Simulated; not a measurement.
# Mo2As4, HSE06: a self-consistent calculation at fixed positions

Program: an electronic-structure code (development build), plane waves with its own PAW datasets. The cell is strained, with displaced atoms. It was generated, and needn't be a real material.

## Input

Lengths are in Å, energies in eV and positions fractional. Keys for the starting density, mixing and convergence are left out.

```yaml
crystal:
  lattice:
    - [-0.009266, 3.212346, 0.026441]
    - [4.369603, -1.618902, 0.000652]
    - [-0.747886, 1.554377, -6.719525]
  atoms:
    - { symbol: Mo, position: [0.806767, 0.366213, 0.69627] }
    - { symbol: Mo, position: [0.200405, 0.632028, 0.277015] }
    - { symbol: As, position: [0.136492, 0.22993, 0.938121] }
    - { symbol: As, position: [0.888902, 0.71577, 0.014579] }
    - { symbol: As, position: [0.684714, 0.821021, 0.604812] }
    - { symbol: As, position: [0.410587, 0.205514, 0.435146] }
kpoints:
  mp_grid: { grid: [4, 3, 2], shift: [0, 0, 0] }
magnetization:
  spin_polarized: false
scf:
  occupations: { method: fermi_dirac, width: 0.0378 }
hamiltonian:
  pseudopotentials: { kind: paw }
  xc: hse06
basis:
  ecutwfc: 420
```

## Result

The hybrid ran on the mesh above. Its free energy and density were then corrected to a 6×4×3 mesh, by adding the change that a PBE run showed between the two meshes.

- Free energy: -29344.5620 eV per cell, -4890.7603 eV per atom (its zero depends on the PAW datasets)
- Valence electrons: 88
- k-points at the start of the run: 14
- Spin: not polarised

Electrons near each atom are the smooth valence density's integral over a sphere (radii in Å: Mo 1.40, As 1.40). The spheres may overlap, only waves up to 11 Å⁻¹ are summed, and the values aren't ionic charges.

| Atom | Electrons |
|---|---|
| Mo 1 | 13.41 |
| Mo 2 | 12.82 |
| As 3 | 14.57 |
| As 4 | 14.60 |
| As 5 | 14.43 |
| As 6 | 14.57 |

Long-wave Fourier components of the smooth valence density, as its integral over the cell times exp(-iG·r), in electrons:

| h k l | d, Å | Re | Im |
|---|---|---|---|
| 0 0 1 | 6.730 | -3.23 | 6.31 |
| 0 1 0 | 4.337 | -6.34 | -1.02 |
| 0 1 -1 | 3.849 | -13.1 | 0.93 |
| 0 1 1 | 3.471 | 2.98 | 6.24 |
| 0 0 2 | 3.365 | 13.3 | 0.45 |
| 1 0 0 | 2.967 | 6.72 | 2.64 |
| 1 -1 1 | 2.962 | 2.65 | 5.26 |
| 1 -1 0 | 2.931 | 8.09 | -4.97 |
| 1 0 1 | 2.899 | 5.07 | -1.22 |
| 0 1 -2 | 2.817 | -8.32 | -3.04 |
| 1 0 -1 | 2.562 | 36.6 | -6.24 |
| 1 -1 2 | 2.533 | 28.0 | -6.62 |
| 0 1 2 | 2.524 | 25.9 | -1.79 |
| 1 -1 -1 | 2.478 | 12.0 | -5.34 |

This state isn't known to be the ground state.
